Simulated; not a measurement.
# Ag2F6Rb2, PBE: a self-consistent calculation at fixed positions

Program: an electronic-structure code (development build), plane waves with its own PAW datasets. The cell is disordered. It was generated, and needn't be a real material.

## Input

Lengths are in Å, energies in eV and positions fractional. Keys for the starting density, mixing and convergence are left out.

```yaml
crystal:
  lattice:
    - [4.381639, -0.762133, 0.749316]
    - [1.018057, 6.303839, 0.204705]
    - [-0.366471, 1.168884, 6.500444]
  atoms:
    - { symbol: Ag, position: [0.359884, 0.909987, 0.531925] }
    - { symbol: Ag, position: [0.872819, 0.968257, 0.900875] }
    - { symbol: F, position: [0.217872, 0.246081, 0.67491] }
    - { symbol: F, position: [0.174178, 0.614462, 0.957832] }
    - { symbol: Rb, position: [0.901389, 0.237949, 0.283202] }
    - { symbol: Rb, position: [0.71854, 0.491155, 0.741926] }
    - { symbol: F, position: [0.920913, 0.7532, 0.364101] }
    - { symbol: F, position: [0.428381, 0.112294, 0.041772] }
    - { symbol: F, position: [0.418197, 0.444674, 0.121972] }
    - { symbol: F, position: [0.225408, 0.581317, 0.469079] }
kpoints:
  mp_grid: { grid: [4, 3, 3], shift: [0.5, 0.0, 0.0] }
magnetization:
  spin_polarized: false
scf:
  occupations: { method: fermi_dirac }
  lower_state_search: "off"
hamiltonian:
  pseudopotentials: { kind: paw }
  xc: pbe
basis:
  ecutwfc: 420
```

## Result

- Free energy: -26560.2563 eV per cell, -2656.0256 eV per atom (its zero depends on the PAW datasets)
- Energy extrapolated to zero smearing: -26560.1289 eV per cell
- Valence electrons: 98
- k-points at the start of the run: 18
- Spin: not polarised

Electrons near each atom are the smooth valence density's integral over a sphere (radii in Å: Ag 1.40, F 0.96, Rb 1.40). The spheres may overlap, only waves up to 11 Å⁻¹ are summed, and the values aren't ionic charges.

| Atom | Electrons |
|---|---|
| Ag 1 | 17.72 |
| Ag 2 | 17.69 |
| F 3 | 6.58 |
| F 4 | 6.52 |
| Rb 5 | 7.46 |
| Rb 6 | 7.49 |
| F 7 | 6.54 |
| F 8 | 6.58 |
| F 9 | 6.53 |
| F 10 | 6.53 |

Long-wave Fourier components of the smooth valence density, as the integral over the cell of the density times exp(-iG·r), in electrons:

| h k l | d, Å | Re | Im |
|---|---|---|---|
| 0 0 1 | 6.463 | -0.91 | 8.51 |
| 0 1 0 | 6.262 | 12.6 | 5.89 |
| 0 1 1 | 5.022 | -1.06 | -2.76 |
| 1 0 0 | 4.495 | 4.09 | -12.4 |
| 0 1 -1 | 4.109 | 2.12 | -17.6 |
| 1 0 1 | 3.842 | 3.96 | 16.8 |
| 1 -1 0 | 3.692 | -0.56 | 1.08 |
| 1 1 0 | 3.613 | 3.41 | 10.1 |
| 1 0 -1 | 3.555 | 5.59 | 13.1 |
| 1 1 1 | 3.428 | 13.1 | 23.6 |
| 1 -1 -1 | 3.275 | 17.6 | -0.29 |
| 0 0 2 | 3.232 | 18.7 | 6.22 |
| 1 -1 1 | 3.140 | 16.7 | 10.9 |
| 0 1 2 | 3.136 | -0.90 | 23.9 |

This state isn't known to be the ground state.
